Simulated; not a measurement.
# Ga2I2P4K4, r2SCAN: a self-consistent calculation at fixed positions

Program: an electronic-structure code (development build), plane waves with its own PAW datasets. The cell is a known structure type with other elements put in, at an estimated volume. It was generated, and needn't be a real material.

## Input

Lengths are in Å, energies in eV and positions fractional. Keys for the starting density, mixing and convergence are left out.

```yaml
crystal:
  lattice:
    - [0.0, 0.0, 6.670657]
    - [6.891588, 0.0, 0.0]
    - [3.445794, 7.550213, -3.335329]
  atoms:
    - { symbol: Ga, position: [0.75, 0.5, 0.0] }
    - { symbol: Ga, position: [0.25, 0.5, 0.0] }
    - { symbol: I, position: [0.25, 0.0, 0.0] }
    - { symbol: I, position: [0.75, 0.0, 0.0] }
    - { symbol: P, position: [0.59198, 0.60648, 0.18396] }
    - { symbol: P, position: [0.40802, 0.39352, 0.81604] }
    - { symbol: P, position: [0.90802, 0.79044, 0.81604] }
    - { symbol: P, position: [0.09198, 0.20956, 0.18396] }
    - { symbol: K, position: [0.82476, 0.41737, 0.64952] }
    - { symbol: K, position: [0.17524, 0.58263, 0.35048] }
    - { symbol: K, position: [0.67524, 0.06689, 0.35048] }
    - { symbol: K, position: [0.32476, 0.93311, 0.64952] }
kpoints:
  mp_grid: { grid: [3, 3, 3], shift: [0.0, 0.0, 0.0] }
magnetization:
  spin_polarized: false
scf:
  occupations: { method: fermi_dirac }
  lower_state_search: "off"
hamiltonian:
  pseudopotentials: { kind: paw }
  xc: r2scan
basis:
  ecutwfc: 500
```

## Result

- Free energy: -31844.4453 eV per cell, -2653.7038 eV per atom (its zero depends on the PAW datasets)
- Energy extrapolated to zero smearing: -31844.3159 eV per cell
- Valence electrons: 116
- k-points at the start of the run: 8
- Spin: not polarised

Electrons near each atom are the smooth valence density's integral over a sphere (radii in Å: Ga 1.40, I 1.40, P 1.39, K 1.40). The spheres may overlap, only waves up to 11 Å⁻¹ are summed, and the values aren't ionic charges.

| Atom | Electrons |
|---|---|
| Ga 1 | 11.94 |
| Ga 2 | 11.94 |
| I 3 | 15.08 |
| I 4 | 15.08 |
| P 5 | 4.30 |
| P 6 | 4.30 |
| P 7 | 4.30 |
| P 8 | 4.30 |
| K 9 | 7.84 |
| K 10 | 7.84 |
| K 11 | 7.84 |
| K 12 | 7.84 |

Long-wave Fourier components of the smooth valence density, as its integral over the cell times exp(-iG·r), in electrons:

| h k l | d, Å | Re | Im |
|---|---|---|---|
| 0 0 1 | 7.550 | 43.6 | 0.00 |
| 0 1 0 | 6.269 | 2.49 | 0.00 |
| 0 1 1 | 6.269 | 2.49 | 0.00 |
| 0 1 2 | 4.065 | 3.84 | 0.00 |
| 0 1 -1 | 4.065 | 3.84 | 0.00 |
| 1 1 1 | 4.046 | 9.89 | 0.00 |
| 1 -1 0 | 4.046 | -9.89 | 0.00 |
| 1 1 -1 | 4.046 | -9.89 | 0.00 |
| 1 -1 -2 | 4.046 | 9.89 | 0.00 |
| 0 0 2 | 3.775 | 29.2 | 0.00 |
| 0 2 1 | 3.446 | 12.3 | 0.00 |
| 2 0 -1 | 3.335 | -10.1 | 0.00 |
| 0 2 0 | 3.135 | 49.6 | 0.00 |
| 0 2 2 | 3.135 | 49.6 | 0.00 |

This state isn't known to be the ground state.
